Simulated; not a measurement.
# Cs2Na2Te6, PBE: a self-consistent calculation at fixed positions

Program: an electronic-structure code (development build), plane waves with its own PAW datasets. The cell is a known structure type with other elements put in, at an estimated volume. It was generated, and needn't be a real material.

## Input

Lengths are in Å, energies in eV and positions fractional. Keys for the starting density, mixing and convergence are left out.

```yaml
crystal:
  lattice:
    - [3.848167, 6.66522, 0.0]
    - [-3.848167, 6.66522, 0.0]
    - [0.0, 0.0, 6.601706]
  atoms:
    - { symbol: Cs, position: [0.3333, 0.3334, 0.75] }
    - { symbol: Cs, position: [0.6666, 0.6667, 0.25] }
    - { symbol: Na, position: [0.0, 0.0, 0.0014] }
    - { symbol: Na, position: [0.0, 0.0, 0.5014] }
    - { symbol: Te, position: [0.1572, 0.6856, 0.2772] }
    - { symbol: Te, position: [0.3144, 0.8428, 0.7772] }
    - { symbol: Te, position: [0.1572, 0.1572, 0.2772] }
    - { symbol: Te, position: [0.8428, 0.3144, 0.7772] }
    - { symbol: Te, position: [0.6856, 0.1572, 0.2772] }
    - { symbol: Te, position: [0.8428, 0.8428, 0.7772] }
kpoints:
  mp_grid: { grid: [3, 3, 3], shift: [0.0, 0.0, 0.0] }
magnetization:
  spin_polarized: false
scf:
  occupations: { method: fermi_dirac }
  lower_state_search: "off"
hamiltonian:
  pseudopotentials: { kind: paw }
  xc: pbe
basis:
  ecutwfc: 420
```

## Result

- Free energy: -56193.3577 eV per cell, -5619.3358 eV per atom (its zero depends on the PAW datasets)
- Energy extrapolated to zero smearing: -56193.1959 eV per cell
- Valence electrons: 132
- k-points at the start of the run: 10
- Spin: not polarised

Electrons near each atom are the smooth valence density's integral over a sphere (radii in Å: Cs 1.40, Na 1.40, Te 1.40). The spheres may overlap, only waves up to 11 Å⁻¹ are summed, and the values aren't ionic charges.

| Atom | Electrons |
|---|---|
| Cs 1 | 6.70 |
| Cs 2 | 6.70 |
| Na 3 | 8.93 |
| Na 4 | 8.93 |
| Te 5 | 14.01 |
| Te 6 | 14.01 |
| Te 7 | 14.01 |
| Te 8 | 14.01 |
| Te 9 | 14.01 |
| Te 10 | 14.01 |

Long-wave Fourier components of the smooth valence density, as its integral over the cell times exp(-iG·r), in electrons:

| h k l | d, Å | Re | Im |
|---|---|---|---|
| 0 1 0 | 6.665 | 29.6 | 0.00 |
| 1 0 0 | 6.665 | 29.6 | 0.00 |
| 1 1 0 | 6.665 | 29.6 | 0.00 |
| 0 1 1 | 4.690 | -9.03 | 3.19 |
| 0 1 -1 | 4.690 | 9.03 | 3.20 |
| 1 0 1 | 4.690 | -9.03 | 3.20 |
| 1 0 -1 | 4.690 | 9.03 | 3.19 |
| 1 1 1 | 4.690 | 9.03 | -3.20 |
| 1 1 -1 | 4.690 | -9.03 | -3.20 |
| 1 -1 0 | 3.848 | 1.57 | 0.01 |
| 1 2 0 | 3.848 | 1.58 | 0.00 |
| 2 1 0 | 3.848 | 1.58 | 0.00 |
| 0 2 0 | 3.333 | -19.9 | 0.00 |
| 2 0 0 | 3.333 | -19.9 | 0.00 |

This state isn't known to be the ground state.
